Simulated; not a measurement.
# O3ReDy, r2SCAN: a self-consistent calculation at fixed positions

Program: an electronic-structure code (development build), plane waves with its own PAW datasets. The cell is a known structure type with other elements put in, at an estimated volume. It was generated, and needn't be a real material.

## Input

Lengths are in Å, energies in eV and positions fractional. Keys for the starting density, mixing and convergence are left out.

```yaml
crystal:
  lattice:
    - [3.720434, 0.0, 0.0]
    - [0.0, 3.720434, 0.0]
    - [0.0, 0.0, 3.720434]
  atoms:
    - { symbol: O, position: [0.5, 0.0, 0.0] }
    - { symbol: O, position: [0.0, 0.5, 0.0] }
    - { symbol: O, position: [0.0, 0.0, 0.5] }
    - { symbol: Re, position: [0.0, 0.0, 0.0] }
    - { symbol: Dy, position: [0.5, 0.5, 0.5] }
kpoints:
  mp_grid: { grid: [5, 5, 5], shift: [0.5, 0.5, 0.5] }
magnetization:
  spin_polarized: false
scf:
  occupations: { method: fermi_dirac }
  lower_state_search: standard
hamiltonian:
  pseudopotentials: { kind: paw }
  xc: r2scan
basis:
  ecutwfc: 500
```

## Result

- Free energy: -23201.5222 eV per cell, -4640.3044 eV per atom (its zero depends on the PAW datasets)
- Energy extrapolated to zero smearing: -23201.3404 eV per cell
- Valence electrons: 53
- k-points at the start of the run: 63 (the crystal's symmetry wasn't imposed)
- Spin: not polarised

Electrons near each atom are the smooth valence density's integral over a sphere (radii in Å: O 0.95, Re 1.40, Dy 1.40). The spheres may overlap, only waves up to 11 Å⁻¹ are summed, and the values aren't ionic charges.

| Atom | Electrons |
|---|---|
| O 1 | 6.01 |
| O 2 | 6.01 |
| O 3 | 6.01 |
| Re 4 | 15.76 |
| Dy 5 | 17.98 |

Long-wave Fourier components of the smooth valence density, as its integral over the cell times exp(-iG·r), in electrons:

| h k l | d, Å | Re | Im |
|---|---|---|---|
| 0 0 1 | 3.720 | 0.40 | 0.00 |
| 0 1 0 | 3.720 | 0.40 | 0.00 |
| 1 0 0 | 3.720 | 0.40 | 0.00 |
| 0 1 1 | 2.631 | 14.5 | 0.00 |
| 0 1 -1 | 2.631 | 14.5 | 0.00 |
| 1 0 1 | 2.631 | 14.5 | 0.00 |
| 1 0 -1 | 2.631 | 14.5 | 0.00 |
| 1 1 0 | 2.631 | 14.5 | 0.00 |
| 1 -1 0 | 2.631 | 14.5 | 0.00 |
| 1 1 1 | 2.148 | -14.3 | 0.00 |
| 1 1 -1 | 2.148 | -14.3 | 0.00 |
| 1 -1 1 | 2.148 | -14.3 | 0.00 |
| 1 -1 -1 | 2.148 | -14.3 | 0.00 |
| 0 0 2 | 1.860 | 20.1 | 0.00 |

This state isn't known to be the ground state.
